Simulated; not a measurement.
# SbSe4Na3, a composed functional: a self-consistent calculation at fixed positions

Program: an electronic-structure code (development build), plane waves with its own PAW datasets. The cell is disordered. It was generated, and needn't be a real material. It carries a charge of -2 e.

## Input

Lengths are in Å, energies in eV and positions fractional. Keys for the starting density, mixing and convergence are left out.

```yaml
crystal:
  lattice:
    - [6.227519, 1.456541, -0.229194]
    - [-0.931344, 6.819719, 0.523361]
    - [1.041651, -0.055727, 4.998877]
  atoms:
    - { symbol: Sb, position: [0.665361, 0.417668, 0.860913] }
    - { symbol: Se, position: [0.498064, 0.863831, 0.701968] }
    - { symbol: Se, position: [0.044543, 0.378602, 0.486828] }
    - { symbol: Se, position: [0.733358, 0.761422, 0.132706] }
    - { symbol: Se, position: [0.450234, 0.514743, 0.402708] }
    - { symbol: Na, position: [0.968834, 0.939622, 0.582089] }
    - { symbol: Na, position: [0.179695, 0.578349, 0.952481] }
    - { symbol: Na, position: [0.402474, 0.105235, 0.209028] }
kpoints:
  mp_grid: { grid: [3, 3, 4], shift: [0.5, 0.5, 0.0] }
magnetization:
  spin_polarized: false
scf:
  occupations: { method: cold, width: 0.0483 }
  lower_state_search: "off"
hamiltonian:
  pseudopotentials: { kind: paw }
  xc: { exchange: { slater: 0.57, rpbe: 0.43 }, correlation: vwn5 }
total_charge: -2
basis:
  ecutwfc: 420
```

## Result

- Free energy: -32621.5256 eV per cell, -4077.6907 eV per atom (its zero depends on the PAW datasets)
- Energy extrapolated to zero smearing: -32621.5247 eV per cell
- Valence electrons: 108
- k-points at the start of the run: 19
- Spin: not polarised

Electrons near each atom are the smooth valence density's integral over a sphere (radii in Å: Sb 1.40, Se 1.40, Na 1.40). The spheres may overlap, only waves up to 11 Å⁻¹ are summed, and the values aren't ionic charges.

| Atom | Electrons |
|---|---|
| Sb 1 | 13.09 |
| Se 2 | 15.02 |
| Se 3 | 15.05 |
| Se 4 | 15.04 |
| Se 5 | 15.01 |
| Na 6 | 8.24 |
| Na 7 | 8.34 |
| Na 8 | 8.33 |

Long-wave Fourier components of the smooth valence density, as the integral over the cell of the density times exp(-iG·r), in electrons:

| h k l | d, Å | Re | Im |
|---|---|---|---|
| 0 1 0 | 6.873 | -19.2 | 12.4 |
| 1 0 0 | 6.293 | -17.8 | 6.59 |
| 0 0 1 | 5.039 | -9.48 | 1.86 |
| 1 1 0 | 4.854 | -12.0 | -7.89 |
| 1 -1 0 | 4.454 | 8.88 | 13.4 |
| 1 0 1 | 4.278 | -10.9 | 13.8 |
| 0 1 1 | 4.106 | -1.36 | 14.2 |
| 0 1 -1 | 4.022 | 3.44 | 5.84 |
| 1 1 1 | 3.764 | 4.51 | 18.8 |
| 1 0 -1 | 3.660 | -4.74 | 11.2 |
| 1 -1 1 | 3.512 | -7.45 | -36.7 |
| 0 2 0 | 3.436 | 14.4 | 23.8 |
| 1 1 -1 | 3.278 | -14.8 | -5.59 |
| 1 -1 -1 | 3.186 | -1.55 | -0.06 |

This state isn't known to be the ground state.
